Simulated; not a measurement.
# Au5Ca, PBE: a self-consistent calculation at fixed positions

Program: an electronic-structure code (development build), plane waves with its own PAW datasets. The cell is strained, with displaced atoms. It was generated, and needn't be a real material.

## Input

Lengths are in Å, energies in eV and positions fractional. Keys for the starting density, mixing and convergence are left out.

```yaml
crystal:
  lattice:
    - [0.109585, 3.981683, 4.0924]
    - [4.023873, 0.198274, 4.003711]
    - [4.031285, 3.900406, 0.190862]
  atoms:
    - { symbol: Au, position: [0.237476, 0.25217, 0.251314] }
    - { symbol: Ca, position: [0.007679, 0.991377, 0.001283] }
    - { symbol: Au, position: [0.61289, 0.628547, 0.628922] }
    - { symbol: Au, position: [0.126529, 0.623172, 0.621013] }
    - { symbol: Au, position: [0.627986, 0.625354, 0.113774] }
    - { symbol: Au, position: [0.636563, 0.108272, 0.619984] }
kpoints:
  mp_grid: { grid: [4, 4, 4], shift: [0.5, 0.5, 0.0] }
magnetization:
  spin_polarized: false
scf:
  occupations: { method: fermi_dirac }
  lower_state_search: "off"
hamiltonian:
  pseudopotentials: { kind: paw }
  xc: pbe
basis:
  ecutwfc: 420
```

## Result

- Free energy: -67565.9065 eV per cell, -11260.9844 eV per atom (its zero depends on the PAW datasets)
- Energy extrapolated to zero smearing: -67565.8831 eV per cell
- Valence electrons: 105
- k-points at the start of the run: 32
- Spin: not polarised

Electrons near each atom are the smooth valence density's integral over a sphere (radii in Å: Au 1.40, Ca 1.40). The spheres may overlap, only waves up to 11 Å⁻¹ are summed, and the values aren't ionic charges.

| Atom | Electrons |
|---|---|
| Au 1 | 17.66 |
| Ca 2 | 8.40 |
| Au 3 | 17.85 |
| Au 4 | 17.91 |
| Au 5 | 17.95 |
| Au 6 | 17.96 |

Long-wave Fourier components of the smooth valence density, as its integral over the cell times exp(-iG·r), in electrons:

| h k l | d, Å | Re | Im |
|---|---|---|---|
| 1 1 1 | 4.720 | -14.0 | -7.59 |
| 1 0 0 | 4.550 | -12.9 | 5.95 |
| 0 0 1 | 4.423 | -13.7 | 6.55 |
| 0 1 0 | 4.408 | -13.0 | 7.88 |
| 0 1 1 | 3.970 | -10.6 | 0.49 |
| 1 1 0 | 3.944 | -7.45 | -0.87 |
| 1 0 1 | 3.833 | -8.16 | -1.36 |
| 2 1 1 | 2.852 | 16.4 | 0.12 |
| 1 2 1 | 2.833 | 16.5 | -0.24 |
| 1 1 2 | 2.798 | 16.2 | 0.73 |
| 1 0 -1 | 2.765 | 15.9 | 2.04 |
| 1 -1 0 | 2.719 | 15.8 | 3.44 |
| 0 1 -1 | 2.656 | 15.4 | 0.13 |
| 2 2 1 | 2.446 | 20.2 | -21.5 |

This state isn't known to be the ground state.
